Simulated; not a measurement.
# Sc4P4O16, PBE: a self-consistent calculation at fixed positions

Program: an electronic-structure code (development build), plane waves with its own PAW datasets. The cell is strained, with displaced atoms. It was generated, and needn't be a real material.

## Input

Lengths are in Å, energies in eV and positions fractional. Keys for the starting density, mixing and convergence are left out.

```yaml
crystal:
  lattice:
    - [-0.009996, 6.561118, 5.75682]
    - [3.29372, -3.305549, 2.901098]
    - [3.288782, 3.298082, -2.903968]
  atoms:
    - { symbol: Sc, position: [0.437333, 0.688085, 0.312479] }
    - { symbol: Sc, position: [0.937195, 0.189612, 0.814109] }
    - { symbol: Sc, position: [0.064027, 0.812504, 0.183513] }
    - { symbol: Sc, position: [0.559661, 0.316894, 0.681697] }
    - { symbol: P, position: [0.316025, 0.061302, 0.941245] }
    - { symbol: P, position: [0.811365, 0.559845, 0.441778] }
    - { symbol: P, position: [0.187161, 0.435737, 0.561119] }
    - { symbol: P, position: [0.688728, 0.938839, 0.062077] }
    - { symbol: O, position: [0.139314, 0.066986, 0.932626] }
    - { symbol: O, position: [0.641212, 0.565733, 0.42459] }
    - { symbol: O, position: [0.104366, 0.529506, 0.821314] }
    - { symbol: O, position: [0.603102, 0.030176, 0.323009] }
    - { symbol: O, position: [0.318152, 0.887775, 0.109631] }
    - { symbol: O, position: [0.816998, 0.388381, 0.6162] }
    - { symbol: O, position: [0.104054, 0.175714, 0.466598] }
    - { symbol: O, position: [0.605636, 0.666974, 0.959218] }
    - { symbol: O, position: [0.357226, 0.429217, 0.569199] }
    - { symbol: O, position: [0.863113, 0.935773, 0.065779] }
    - { symbol: O, position: [0.395006, 0.322571, 0.035776] }
    - { symbol: O, position: [0.897125, 0.828248, 0.52965] }
    - { symbol: O, position: [0.182179, 0.607584, 0.382451] }
    - { symbol: O, position: [0.680645, 0.111712, 0.894819] }
    - { symbol: O, position: [0.398626, 0.968562, 0.678398] }
    - { symbol: O, position: [0.896254, 0.471183, 0.171126] }
kpoints:
  mp_grid: { grid: [2, 4, 4], shift: [0.5, 0.0, 0.5] }
magnetization:
  spin_polarized: false
scf:
  occupations: { method: cold, width: 0.0453 }
  lower_state_search: "off"
hamiltonian:
  pseudopotentials: { kind: paw }
  xc: pbe
basis:
  ecutwfc: 420
```

## Result

- Free energy: -20673.8451 eV per cell, -861.4102 eV per atom (its zero depends on the PAW datasets)
- Energy extrapolated to zero smearing: -20673.8451 eV per cell
- Valence electrons: 160
- k-points at the start of the run: 16
- Spin: not polarised

Electrons near each atom are the smooth valence density's integral over a sphere (radii in Å: Sc 1.40, P 1.39, O 0.95). The spheres may overlap, only waves up to 11 Å⁻¹ are summed, and the values aren't ionic charges.

| Atom | Electrons |
|---|---|
| Sc 1 | 9.73 |
| Sc 2 | 9.78 |
| Sc 3 | 9.77 |
| Sc 4 | 9.76 |
| P 5 | 10.25 |
| P 6 | 9.90 |
| P 7 | 10.35 |
| P 8 | 10.02 |
| O 9 | 5.93 |
| O 10 | 5.98 |
| O 11 | 5.97 |
| O 12 | 5.96 |
| O 13 | 5.98 |
| O 14 | 5.95 |
| O 15 | 5.97 |
| O 16 | 5.91 |
| O 17 | 5.99 |
| O 18 | 5.95 |
| O 19 | 5.98 |
| O 20 | 5.92 |
| O 21 | 5.93 |
| O 22 | 5.96 |
| O 23 | 5.96 |
| O 24 | 5.92 |

Long-wave Fourier components of the smooth valence density, as the integral over the cell of the density times exp(-iG·r), in electrons:

| h k l | d, Å | Re | Im |
|---|---|---|---|
| 1 0 0 | 8.656 | -0.01 | -0.27 |
| 0 1 0 | 5.255 | -0.41 | -0.54 |
| 0 0 1 | 5.251 | 0.68 | -0.19 |
| 1 -1 0 | 4.660 | 0.21 | -0.18 |
| 1 0 1 | 4.649 | 0.16 | 0.17 |
| 0 1 -1 | 4.359 | -7.95 | 0.61 |
| 1 0 -1 | 4.346 | 8.85 | 0.02 |
| 1 1 0 | 4.342 | 8.25 | -0.12 |
| 2 0 0 | 4.328 | 8.12 | 0.02 |
| 1 -1 1 | 4.113 | -0.77 | -0.17 |
| 1 1 -1 | 3.706 | -0.18 | -0.09 |
| 2 -1 0 | 3.479 | 0.43 | 0.61 |
| 2 0 1 | 3.472 | -0.54 | 0.62 |
| 0 1 1 | 3.291 | 48.2 | -0.06 |

This state isn't known to be the ground state.
